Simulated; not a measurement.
# As2Cd2Ca, PBE: a self-consistent calculation at fixed positions

Program: an electronic-structure code (development build), plane waves with its own PAW datasets. The cell is strained, with displaced atoms. It was generated, and needn't be a real material.

## Input

Lengths are in Å, energies in eV and positions fractional. Keys for the starting density, mixing and convergence are left out.

```yaml
crystal:
  lattice:
    - [4.47913, 0.028549, -0.009296]
    - [-2.21484, 3.83463, -0.064496]
    - [-0.015208, -0.130624, 6.857514]
  atoms:
    - { symbol: As, position: [0.285495, 0.65541, 0.226273] }
    - { symbol: As, position: [0.648981, 0.272026, 0.826448] }
    - { symbol: Cd, position: [0.311203, 0.643052, 0.645091] }
    - { symbol: Cd, position: [0.680486, 0.313031, 0.395511] }
    - { symbol: Ca, position: [0.974056, 0.995461, 0.954743] }
kpoints:
  mp_grid: { grid: [5, 5, 3], shift: [0.5, 0.5, 0.0] }
magnetization:
  spin_polarized: false
scf:
  occupations: { method: fermi_dirac }
  lower_state_search: "off"
hamiltonian:
  pseudopotentials: { kind: paw }
  xc: pbe
basis:
  ecutwfc: 420
```

## Result

- Free energy: -28039.8456 eV per cell, -5607.9691 eV per atom (its zero depends on the PAW datasets)
- Energy extrapolated to zero smearing: -28039.8443 eV per cell
- Valence electrons: 80
- k-points at the start of the run: 38
- Spin: not polarised

Electrons near each atom are the smooth valence density's integral over a sphere (radii in Å: As 1.40, Cd 1.40, Ca 1.40). The spheres may overlap, only waves up to 11 Å⁻¹ are summed, and the values aren't ionic charges.

| Atom | Electrons |
|---|---|
| As 1 | 14.00 |
| As 2 | 14.19 |
| Cd 3 | 18.73 |
| Cd 4 | 18.70 |
| Ca 5 | 8.62 |

Long-wave Fourier components of the smooth valence density, as its integral over the cell times exp(-iG·r), in electrons:

| h k l | d, Å | Re | Im |
|---|---|---|---|
| 0 0 1 | 6.854 | -8.99 | 4.25 |
| 1 0 0 | 3.892 | -15.2 | -1.21 |
| 1 -1 0 | 3.849 | -27.6 | 3.27 |
| 0 1 0 | 3.847 | -17.0 | -3.91 |
| 0 0 2 | 3.427 | -11.4 | 9.19 |
| 1 0 -1 | 3.417 | 10.7 | 3.49 |
| 0 1 -1 | 3.409 | 13.0 | -2.59 |
| 1 -1 1 | 3.378 | 11.0 | 1.66 |
| 1 0 1 | 3.353 | 10.7 | -0.94 |
| 1 -1 -1 | 3.335 | 15.3 | -3.19 |
| 0 1 1 | 3.303 | 15.3 | 2.79 |
| 0 1 -2 | 2.607 | -19.1 | -13.1 |
| 1 0 -2 | 2.601 | 39.4 | 12.2 |
| 1 -1 2 | 2.579 | 38.5 | -9.93 |

This state isn't known to be the ground state.
